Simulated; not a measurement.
# TlSc3Si, PBE0: a self-consistent calculation at fixed positions

Program: an electronic-structure code (development build), plane waves with its own PAW datasets. The cell is a known structure type with other elements put in, at an estimated volume. It was generated, and needn't be a real material.

## Input

Lengths are in Å, energies in eV and positions fractional. Keys for the starting density, mixing and convergence are left out.

```yaml
crystal:
  lattice:
    - [4.664791, 0.0, 0.0]
    - [0.0, 4.664791, 0.0]
    - [0.0, 0.0, 4.664791]
  atoms:
    - { symbol: Tl, position: [0.0, 0.0, 0.0] }
    - { symbol: Sc, position: [0.0, 0.5, 0.5] }
    - { symbol: Sc, position: [0.5, 0.0, 0.5] }
    - { symbol: Sc, position: [0.5, 0.5, 0.0] }
    - { symbol: Si, position: [0.5, 0.5, 0.5] }
kpoints:
  mp_grid: { grid: [2, 2, 2], shift: [0, 0, 0] }
magnetization:
  spin_polarized: false
scf:
  occupations: { method: cold, width: 0.2988 }
hamiltonian:
  pseudopotentials: { kind: paw }
  xc: pbe0
basis:
  ecutwfc: 420
```

## Result

The hybrid ran on the mesh above. Its free energy and density were then corrected to a 4×4×4 mesh, by adding the change that a PBE run showed between the two meshes.

- Free energy: -18490.1417 eV per cell, -3698.0283 eV per atom (its zero depends on the PAW datasets)
- Valence electrons: 50
- k-points at the start of the run: 4
- Spin: not polarised

Electrons near each atom are the smooth valence density's integral over a sphere (radii in Å: Tl 1.40, Sc 1.40, Si 1.40). The spheres may overlap, only waves up to 11 Å⁻¹ are summed, and the values aren't ionic charges.

| Atom | Electrons |
|---|---|
| Tl 1 | 11.41 |
| Sc 2 | 9.76 |
| Sc 3 | 9.76 |
| Sc 4 | 9.76 |
| Si 5 | 4.41 |

Long-wave Fourier components of the smooth valence density, as its integral over the cell times exp(-iG·r), in electrons:

| h k l | d, Å | Re | Im |
|---|---|---|---|
| 0 0 1 | 4.665 | -1.12 | 0.00 |
| 0 1 0 | 4.665 | -1.12 | 0.00 |
| 1 0 0 | 4.665 | -1.12 | 0.00 |
| 0 1 1 | 3.299 | 2.48 | 0.00 |
| 0 1 -1 | 3.299 | 2.48 | 0.00 |
| 1 0 1 | 3.299 | 2.48 | 0.00 |
| 1 0 -1 | 3.299 | 2.48 | 0.00 |
| 1 1 0 | 3.299 | 2.48 | 0.00 |
| 1 -1 0 | 3.299 | 2.48 | 0.00 |
| 1 1 1 | 2.693 | 22.3 | 0.00 |
| 1 1 -1 | 2.693 | 22.3 | 0.00 |
| 1 -1 1 | 2.693 | 22.3 | 0.00 |
| 1 -1 -1 | 2.693 | 22.3 | 0.00 |
| 0 0 2 | 2.332 | 19.9 | 0.00 |

This state isn't known to be the ground state.
